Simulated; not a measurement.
# Se2Mo3, a composed functional: a self-consistent calculation at fixed positions

Program: an electronic-structure code (development build), plane waves with its own PAW datasets. The system is an isolated atom, molecule or cluster in a periodic box.

## Input

Lengths are in Å, energies in eV and positions fractional. Keys for the starting density, mixing and convergence are left out.

```yaml
crystal:
  lattice:
    - [15.613966, 0.0, 0.0]
    - [0.0, 15.613966, 0.0]
    - [0.0, 0.0, 15.613966]
  atoms:
    - { symbol: Se, position: [0.5, 0.5, 0.5] }
    - { symbol: Mo, position: [0.441882152, 0.413053808, 0.623105959] }
    - { symbol: Mo, position: [0.45376139, 0.593804457, 0.623105959] }
    - { symbol: Mo, position: [0.604356458, 0.493141412, 0.623105959] }
    - { symbol: Se, position: [0.580878593, 0.323407524, 0.63458654] }
kpoints:
  mp_grid: { grid: [1, 1, 1], shift: [0.0, 0.0, 0.0] }
magnetization:
  spin_polarized: false
scf:
  occupations: { method: fermi_dirac }
  lower_state_search: "off"
hamiltonian:
  pseudopotentials: { kind: paw }
  xc: { exchange: r2scan, correlation: pbe }
basis:
  ecutwfc: 500
```

## Result

- Free energy: -25842.9206 eV per cell, -5168.5841 eV per atom (its zero depends on the PAW datasets)
- Energy extrapolated to zero smearing: -25842.7974 eV per cell
- Valence electrons: 74
- k-points at the start of the run: 1
- Spin: not polarised

Electrons near each atom are the smooth valence density's integral over a sphere (radii in Å: Se 1.40, Mo 1.40). The spheres may overlap, only waves up to 11 Å⁻¹ are summed, and the values aren't ionic charges.

| Atom | Electrons |
|---|---|
| Se 1 | 15.14 |
| Mo 2 | 12.36 |
| Mo 3 | 12.37 |
| Mo 4 | 12.34 |
| Se 5 | 14.97 |

Long-wave Fourier components of the smooth valence density, as its integral over the cell times exp(-iG·r), in electrons:

| h k l | d, Å | Re | Im |
|---|---|---|---|
| 0 0 1 | 15.614 | -55.4 | 40.2 |
| 0 1 0 | 15.614 | -59.4 | -14.4 |
| 1 0 0 | 15.614 | -66.2 | 7.38 |
| 0 1 1 | 11.041 | 56.1 | -20.6 |
| 0 1 -1 | 11.041 | 35.0 | 39.4 |
| 1 0 1 | 11.041 | 44.6 | -39.8 |
| 1 0 -1 | 11.041 | 55.5 | 30.3 |
| 1 1 0 | 11.041 | 60.2 | 7.98 |
| 1 -1 0 | 11.041 | 46.5 | -16.3 |
| 1 1 1 | 9.015 | -51.7 | 26.0 |
| 1 1 -1 | 9.015 | -39.9 | -36.2 |
| 1 -1 1 | 9.015 | -24.9 | 31.7 |
| 1 -1 -1 | 9.015 | -48.8 | -10.4 |
| 0 0 2 | 7.807 | 14.2 | -52.5 |

This state isn't known to be the ground state.
